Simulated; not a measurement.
# SbBa2O6Y, a composed functional: a self-consistent calculation at fixed positions

Program: an electronic-structure code (development build), plane waves with its own PAW datasets. The cell is a known structure type with other elements put in, at an estimated volume. It was generated, and needn't be a real material.

## Input

Lengths are in Å, energies in eV and positions fractional. Keys for the starting density, mixing and convergence are left out.

```yaml
crystal:
  lattice:
    - [0.0, 4.210611, 4.210611]
    - [4.210611, 0.0, 4.210611]
    - [4.210611, 4.210611, 0.0]
  atoms:
    - { symbol: Sb, position: [0.0, 0.0, 0.0] }
    - { symbol: Ba, position: [0.25, 0.25, 0.25] }
    - { symbol: Ba, position: [0.75, 0.75, 0.75] }
    - { symbol: O, position: [0.765, 0.235, 0.235] }
    - { symbol: O, position: [0.235, 0.765, 0.235] }
    - { symbol: O, position: [0.235, 0.765, 0.765] }
    - { symbol: O, position: [0.765, 0.235, 0.765] }
    - { symbol: O, position: [0.235, 0.235, 0.765] }
    - { symbol: O, position: [0.765, 0.765, 0.235] }
    - { symbol: "Y", position: [0.5, 0.5, 0.5] }
kpoints:
  mp_grid: { grid: [2, 2, 2], shift: [0, 0, 0] }
magnetization:
  spin_polarized: false
scf:
  occupations: { method: gaussian, width: 0.2011 }
hamiltonian:
  pseudopotentials: { kind: paw }
  xc: { preset: r2scan0, exx: 0.171 }
basis:
  ecutwfc: 500
```

## Result

The hybrid ran on the mesh above. Its free energy and density were then corrected to a 4×4×4 mesh, by adding the change that an r2SCAN run showed between the two meshes.

- Free energy: -25711.4649 eV per cell, -2571.1465 eV per atom (its zero depends on the PAW datasets)
- Valence electrons: 82
- k-points at the start of the run: 3
- Spin: not polarised

Electrons near each atom are the smooth valence density's integral over a sphere (radii in Å: Sb 1.40, Ba 1.40, O 0.95, Y 1.40). The spheres may overlap, only waves up to 11 Å⁻¹ are summed, and the values aren't ionic charges.

| Atom | Electrons |
|---|---|
| Sb 1 | 13.99 |
| Ba 2 | 7.34 |
| Ba 3 | 7.34 |
| O 4 | 5.79 |
| O 5 | 5.79 |
| O 6 | 5.79 |
| O 7 | 5.79 |
| O 8 | 5.79 |
| O 9 | 5.79 |
| Y 10 | 9.09 |

Long-wave Fourier components of the smooth valence density, as its integral over the cell times exp(-iG·r), in electrons:

| h k l | d, Å | Re | Im |
|---|---|---|---|
| 0 0 1 | 4.862 | 6.89 | 0.00 |
| 0 1 0 | 4.862 | 6.89 | 0.00 |
| 1 0 0 | 4.862 | 6.89 | 0.00 |
| 1 1 1 | 4.862 | 6.89 | 0.00 |
| 0 1 1 | 4.211 | 17.8 | 0.00 |
| 1 0 1 | 4.211 | 17.8 | 0.00 |
| 1 1 0 | 4.211 | 17.8 | 0.00 |
| 0 1 -1 | 2.977 | 11.7 | 0.00 |
| 1 0 -1 | 2.977 | 11.7 | 0.00 |
| 1 1 2 | 2.977 | 11.7 | 0.00 |
| 1 -1 0 | 2.977 | 11.7 | 0.00 |
| 1 2 1 | 2.977 | 11.7 | 0.00 |
| 2 1 1 | 2.977 | 11.7 | 0.00 |
| 0 1 2 | 2.539 | 2.56 | 0.00 |

This state isn't known to be the ground state.
